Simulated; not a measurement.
# Os4Th2, PBE: a self-consistent calculation at fixed positions

Program: an electronic-structure code (development build), plane waves with its own PAW datasets. The cell is strained, with displaced atoms. It was generated, and needn't be a real material.

## Input

Lengths are in Å, energies in eV and positions fractional. Keys for the starting density, mixing and convergence are left out.

```yaml
crystal:
  lattice:
    - [-0.036109, 3.862621, 3.712462]
    - [3.787019, -0.065872, 3.742226]
    - [3.739094, 3.84446, -0.017947]
  atoms:
    - { symbol: Os, position: [0.649795, 0.615215, 0.651055] }
    - { symbol: Os, position: [0.125715, 0.639516, 0.638104] }
    - { symbol: Os, position: [0.657298, 0.596273, 0.109965] }
    - { symbol: Os, position: [0.67788, 0.098517, 0.626369] }
    - { symbol: Th, position: [0.989698, 0.012757, 0.976623] }
    - { symbol: Th, position: [0.247236, 0.282247, 0.1931] }
kpoints:
  mp_grid: { grid: [4, 4, 4], shift: [0.5, 0.0, 0.0] }
magnetization:
  spin_polarized: false
scf:
  occupations: { method: fermi_dirac }
  lower_state_search: "off"
hamiltonian:
  pseudopotentials: { kind: paw }
  xc: pbe
basis:
  ecutwfc: 420
```

## Result

- Free energy: -72005.2501 eV per cell, -12000.8750 eV per atom (its zero depends on the PAW datasets)
- Energy extrapolated to zero smearing: -72005.1570 eV per cell
- Valence electrons: 88
- k-points at the start of the run: 32
- Spin: not polarised

Electrons near each atom are the smooth valence density's integral over a sphere (radii in Å: Os 1.40, Th 1.40). The spheres may overlap, only waves up to 11 Å⁻¹ are summed, and the values aren't ionic charges.

| Atom | Electrons |
|---|---|
| Os 1 | 15.22 |
| Os 2 | 15.24 |
| Os 3 | 15.23 |
| Os 4 | 15.20 |
| Th 5 | 8.86 |
| Th 6 | 8.86 |

Long-wave Fourier components of the smooth valence density, as its integral over the cell times exp(-iG·r), in electrons:

| h k l | d, Å | Re | Im |
|---|---|---|---|
| 0 1 0 | 4.442 | -11.5 | 9.92 |
| 1 0 0 | 4.396 | -3.56 | 15.8 |
| 0 0 1 | 4.369 | -4.81 | 14.6 |
| 1 1 1 | 4.342 | -11.7 | -9.23 |
| 1 0 1 | 3.885 | -4.85 | 0.18 |
| 0 1 1 | 3.780 | -7.79 | -0.83 |
| 1 1 0 | 3.736 | 1.70 | 0.84 |
| 1 -1 0 | 2.740 | 6.24 | -0.44 |
| 0 1 -1 | 2.710 | 5.34 | -2.72 |
| 1 1 2 | 2.680 | 5.62 | 0.78 |
| 2 1 1 | 2.676 | 5.37 | 0.93 |
| 1 2 1 | 2.661 | 5.27 | 1.58 |
| 1 0 -1 | 2.654 | 5.42 | -1.95 |
| 1 -1 1 | 2.352 | 10.2 | -12.0 |

This state isn't known to be the ground state.
